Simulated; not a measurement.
# F8Ag2Na2, a composed functional: a self-consistent calculation at fixed positions

Program: an electronic-structure code (development build), plane waves with its own PAW datasets. The cell matches entry 1509326 of the Crystallography Open Database, at 0.994 times its volume per atom.

## Input

Lengths are in Å, energies in eV and positions fractional. Keys for the starting density, mixing and convergence are left out.

```yaml
crystal:
  lattice:
    - [0.0, 5.529403, 0.0]
    - [5.529403, 0.0, 0.0]
    - [2.764702, 2.764702, -5.269901]
  atoms:
    - { symbol: F, position: [0.798, 0.298, 0.746] }
    - { symbol: F, position: [0.298, 0.456, 0.746] }
    - { symbol: F, position: [0.456, 0.956, 0.746] }
    - { symbol: F, position: [0.956, 0.798, 0.746] }
    - { symbol: F, position: [0.702, 0.544, 0.254] }
    - { symbol: F, position: [0.202, 0.702, 0.254] }
    - { symbol: F, position: [0.044, 0.202, 0.254] }
    - { symbol: F, position: [0.544, 0.044, 0.254] }
    - { symbol: Ag, position: [0.5, 0.0, 0.0] }
    - { symbol: Ag, position: [0.0, 0.5, 0.0] }
    - { symbol: Na, position: [0.25, 0.25, 0.5] }
    - { symbol: Na, position: [0.75, 0.75, 0.5] }
kpoints:
  mp_grid: { grid: [4, 4, 4], shift: [0.0, 0.0, 0.0] }
magnetization:
  spin_polarized: false
scf:
  occupations: { method: gaussian, width: 0.0119 }
  lower_state_search: "off"
hamiltonian:
  pseudopotentials: { kind: paw }
  xc: { exchange: { slater: 0.76, pbe: 0.24 }, correlation: pbe }
basis:
  ecutwfc: 420
```

## Result

- Free energy: -24143.1145 eV per cell, -2011.9262 eV per atom (its zero depends on the PAW datasets)
- Energy extrapolated to zero smearing: -24143.1145 eV per cell
- Valence electrons: 112
- k-points at the start of the run: 13
- Spin: not polarised

Electrons near each atom are the smooth valence density's integral over a sphere (radii in Å: F 0.96, Ag 1.40, Na 1.40). The spheres may overlap, only waves up to 11 Å⁻¹ are summed, and the values aren't ionic charges.

| Atom | Electrons |
|---|---|
| F 1 | 6.66 |
| F 2 | 6.66 |
| F 3 | 6.66 |
| F 4 | 6.66 |
| F 5 | 6.66 |
| F 6 | 6.66 |
| F 7 | 6.66 |
| F 8 | 6.66 |
| Ag 9 | 18.79 |
| Ag 10 | 18.79 |
| Na 11 | 8.30 |
| Na 12 | 8.30 |

Long-wave Fourier components of the smooth valence density, as its integral over the cell times exp(-iG·r), in electrons:

| h k l | d, Å | Re | Im |
|---|---|---|---|
| 0 0 1 | 5.270 | 15.2 | 0.00 |
| 1 1 1 | 3.910 | -25.3 | 0.00 |
| 1 -1 0 | 3.910 | -25.3 | 0.00 |
| 1 1 0 | 3.140 | -38.8 | 0.00 |
| 1 1 2 | 3.140 | -38.8 | 0.00 |
| 1 -1 1 | 3.140 | -38.8 | 0.00 |
| 1 -1 -1 | 3.140 | -38.8 | 0.00 |
| 0 2 1 | 2.765 | 13.5 | 0.00 |
| 2 0 1 | 2.765 | 13.5 | 0.00 |
| 0 0 2 | 2.635 | -5.05 | 0.00 |
| 0 2 0 | 2.448 | 9.17 | 0.00 |
| 2 0 0 | 2.448 | 9.17 | 0.00 |
| 0 2 2 | 2.448 | 9.17 | 0.00 |
| 2 0 2 | 2.448 | 9.17 | 0.00 |

This state isn't known to be the ground state.
